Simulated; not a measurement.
# SiAsS2Hf2, r2SCAN: a self-consistent calculation at fixed positions

Program: an electronic-structure code (development build), plane waves with its own PAW datasets. The cell is a crystal's, with a point defect. It was generated, and needn't be a real material.

## Input

Lengths are in Å, energies in eV and positions fractional. Keys for the starting density, mixing and convergence are left out.

```yaml
crystal:
  lattice:
    - [3.711399, 0.073726, -0.092945]
    - [0.073726, 3.664025, 0.048841]
    - [-0.21124, 0.111002, 8.375535]
  atoms:
    - { symbol: Si, position: [0.999642, 0.979423, 0.00036] }
    - { symbol: As, position: [0.494546, 0.479158, 0.995127] }
    - { symbol: S, position: [0.984293, 0.521712, 0.619445] }
    - { symbol: S, position: [0.517023, 0.971418, 0.396683] }
    - { symbol: Hf, position: [0.011378, 0.523419, 0.269257] }
    - { symbol: Hf, position: [0.486688, 0.03986, 0.721951] }
kpoints:
  mp_grid: { grid: [5, 5, 2], shift: [0.0, 0.0, 0.5] }
magnetization:
  spin_polarized: false
scf:
  occupations: { method: fermi_dirac }
  lower_state_search: "off"
hamiltonian:
  pseudopotentials: { kind: paw }
  xc: r2scan
basis:
  ecutwfc: 500
```

## Result

- Free energy: -38787.6710 eV per cell, -6464.6118 eV per atom (its zero depends on the PAW datasets)
- Energy extrapolated to zero smearing: -38787.6429 eV per cell
- Valence electrons: 83
- k-points at the start of the run: 25
- Spin: not polarised

Electrons near each atom are the smooth valence density's integral over a sphere (radii in Å: Si 1.40, As 1.40, S 1.32, Hf 1.40). The spheres may overlap, only waves up to 11 Å⁻¹ are summed, and the values aren't ionic charges.

| Atom | Electrons |
|---|---|
| Si 1 | 3.42 |
| As 2 | 14.28 |
| S 3 | 5.43 |
| S 4 | 5.41 |
| Hf 5 | 23.75 |
| Hf 6 | 23.79 |

Long-wave Fourier components of the smooth valence density, as its integral over the cell times exp(-iG·r), in electrons:

| h k l | d, Å | Re | Im |
|---|---|---|---|
| 0 0 1 | 8.365 | 2.08 | 0.65 |
| 0 0 2 | 4.183 | -24.0 | -1.60 |
| 1 0 0 | 3.705 | -9.52 | -2.69 |
| 0 1 0 | 3.661 | -9.86 | -2.12 |
| 1 0 -1 | 3.454 | -8.38 | 32.9 |
| 0 1 1 | 3.389 | -3.01 | 30.2 |
| 1 0 1 | 3.326 | -7.89 | -33.1 |
| 0 1 -1 | 3.320 | -17.7 | -32.9 |
| 1 0 -2 | 2.847 | -9.66 | -2.11 |
| 0 1 2 | 2.794 | -9.40 | -4.94 |
| 0 0 3 | 2.788 | 26.6 | 1.65 |
| 0 1 -2 | 2.717 | -5.39 | 5.97 |
| 1 0 2 | 2.706 | -9.78 | 6.65 |
| 1 1 0 | 2.659 | -25.5 | 7.68 |

This state isn't known to be the ground state.
